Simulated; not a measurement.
# Cs2Zr2Cu2Se6, r2SCAN: a self-consistent calculation at fixed positions

Program: an electronic-structure code (development build), plane waves with its own PAW datasets. The cell is strained, with displaced atoms. It was generated, and needn't be a real material.

## Input

Lengths are in Å, energies in eV and positions fractional. Keys for the starting density, mixing and convergence are left out.

```yaml
crystal:
  lattice:
    - [3.972469, -0.04253, 0.016674]
    - [2.072542, -8.130263, 0.13497]
    - [-0.043638, 0.163318, -10.34489]
  atoms:
    - { symbol: Cs, position: [0.773381, 0.491659, 0.74019] }
    - { symbol: Cs, position: [0.271757, 0.482274, 0.248982] }
    - { symbol: Zr, position: [0.979731, 0.005183, 0.007956] }
    - { symbol: Zr, position: [0.981268, 0.99654, 0.490721] }
    - { symbol: Cu, position: [0.469122, 0.047697, 0.74193] }
    - { symbol: Cu, position: [0.573864, 0.908103, 0.255829] }
    - { symbol: Se, position: [0.386456, 0.236813, 0.945621] }
    - { symbol: Se, position: [0.62214, 0.760842, 0.457716] }
    - { symbol: Se, position: [0.607646, 0.757059, 0.051849] }
    - { symbol: Se, position: [0.38237, 0.232746, 0.55212] }
    - { symbol: Se, position: [0.032137, 0.887602, 0.746012] }
    - { symbol: Se, position: [0.949065, 0.111316, 0.257819] }
kpoints:
  mp_grid: { grid: [5, 3, 2], shift: [0.0, 0.5, 0.0] }
magnetization:
  spin_polarized: false
scf:
  occupations: { method: fermi_dirac }
  lower_state_search: "off"
hamiltonian:
  pseudopotentials: { kind: paw }
  xc: r2scan
basis:
  ecutwfc: 500
```

## Result

- Free energy: -65908.5430 eV per cell, -5492.3786 eV per atom (its zero depends on the PAW datasets)
- Energy extrapolated to zero smearing: -65908.5313 eV per cell
- Valence electrons: 176
- k-points at the start of the run: 16
- Spin: not polarised

Electrons near each atom are the smooth valence density's integral over a sphere (radii in Å: Cs 1.40, Zr 1.40, Cu 1.40, Se 1.40). The spheres may overlap, only waves up to 11 Å⁻¹ are summed, and the values aren't ionic charges.

| Atom | Electrons |
|---|---|
| Cs 1 | 6.70 |
| Cs 2 | 6.70 |
| Zr 3 | 9.67 |
| Zr 4 | 9.79 |
| Cu 5 | 18.64 |
| Cu 6 | 18.55 |
| Se 7 | 15.08 |
| Se 8 | 15.13 |
| Se 9 | 15.06 |
| Se 10 | 15.11 |
| Se 11 | 15.21 |
| Se 12 | 15.21 |

Long-wave Fourier components of the smooth valence density, as its integral over the cell times exp(-iG·r), in electrons:

| h k l | d, Å | Re | Im |
|---|---|---|---|
| 0 0 1 | 10.341 | -3.54 | -0.03 |
| 0 1 0 | 8.105 | 66.5 | 3.40 |
| 0 1 -1 | 6.478 | -16.3 | -1.96 |
| 0 1 1 | 6.284 | 11.1 | 0.85 |
| 0 0 2 | 5.170 | -11.0 | -1.55 |
| 0 1 -2 | 4.422 | -21.8 | -2.99 |
| 0 1 2 | 4.298 | -18.7 | -1.69 |
| 0 2 0 | 4.052 | -2.09 | 5.09 |
| 1 1 0 | 3.877 | -30.9 | 2.37 |
| 1 0 0 | 3.839 | -28.8 | 7.22 |
| 0 2 -1 | 3.814 | -3.01 | -5.60 |
| 0 2 1 | 3.733 | 0.58 | 4.42 |
| 1 1 -1 | 3.648 | 18.2 | 2.42 |
| 1 1 1 | 3.612 | -13.9 | -3.17 |

This state isn't known to be the ground state.
